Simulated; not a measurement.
# IrCs2Te6, PBE with spin-orbit coupling: a self-consistent calculation at fixed positions

Program: an electronic-structure code (development build), plane waves with its own PAW datasets. The cell is a known structure type with other elements put in, at an estimated volume. It was generated, and needn't be a real material.

## Input

Lengths are in Å, energies in eV and positions fractional. Keys for the starting density, mixing and convergence are left out.

```yaml
crystal:
  lattice:
    - [7.708574, 0.0, 0.0]
    - [-3.854287, 6.675825, 0.0]
    - [0.0, 0.0, 6.185038]
  atoms:
    - { symbol: Ir, position: [0.0, 0.0, 0.5] }
    - { symbol: Cs, position: [0.6667, 0.3333, 0.19957] }
    - { symbol: Cs, position: [0.3333, 0.6667, 0.80043] }
    - { symbol: Te, position: [0.1497, 0.2995, 0.2862] }
    - { symbol: Te, position: [0.7005, 0.8502, 0.2862] }
    - { symbol: Te, position: [0.1498, 0.8503, 0.2862] }
    - { symbol: Te, position: [0.2995, 0.1497, 0.7138] }
    - { symbol: Te, position: [0.8502, 0.7005, 0.7138] }
    - { symbol: Te, position: [0.8503, 0.1498, 0.7138] }
kpoints:
  mp_grid: { grid: [3, 3, 3], shift: [0.0, 0.0, 0.0] }
magnetization:
  noncollinear: true
  spin_orbit: true
scf:
  occupations: { method: fermi_dirac }
hamiltonian:
  pseudopotentials: { kind: paw_fr }
  xc: pbe
basis:
  ecutwfc: 420
```

## Result

- Free energy: -65212.2510 eV per cell, -7245.8057 eV per atom (its zero depends on the PAW datasets)
- Energy extrapolated to zero smearing: -65212.1106 eV per cell
- Valence electrons: 131
- k-points at the start of the run: 10
- Spin: spinor wavefunctions, with every site's spin moment under 0.01 μB

Electrons near each atom are the smooth valence density's integral over a sphere (radii in Å: Ir 1.40, Cs 1.40, Te 1.40). The spheres may overlap, only waves up to 11 Å⁻¹ are summed, and the values aren't ionic charges.

| Atom | Electrons |
|---|---|
| Ir 1 | 17.09 |
| Cs 2 | 6.70 |
| Cs 3 | 6.70 |
| Te 4 | 14.19 |
| Te 5 | 14.19 |
| Te 6 | 14.19 |
| Te 7 | 14.19 |
| Te 8 | 14.19 |
| Te 9 | 14.19 |

Long-wave Fourier components of the smooth valence density, as its integral over the cell times exp(-iG·r), in electrons:

| h k l | d, Å | Re | Im |
|---|---|---|---|
| 1 0 0 | 6.676 | 32.7 | 0.00 |
| 0 1 0 | 6.676 | 32.7 | 0.00 |
| 1 -1 0 | 6.676 | 32.7 | 0.00 |
| 0 0 1 | 6.185 | -29.4 | 0.00 |
| 0 1 1 | 4.537 | -12.5 | 0.00 |
| 0 1 -1 | 4.537 | -26.9 | 0.00 |
| 1 0 1 | 4.537 | -26.9 | 0.00 |
| 1 0 -1 | 4.537 | -12.5 | 0.00 |
| 1 -1 1 | 4.537 | -12.5 | 0.00 |
| 1 -1 -1 | 4.537 | -26.9 | 0.00 |
| 1 1 0 | 3.854 | 0.62 | -0.03 |
| 1 -2 0 | 3.854 | 0.62 | -0.03 |
| 2 -1 0 | 3.854 | 0.62 | 0.03 |
| 2 0 0 | 3.338 | -21.6 | 0.00 |

This state isn't known to be the ground state.
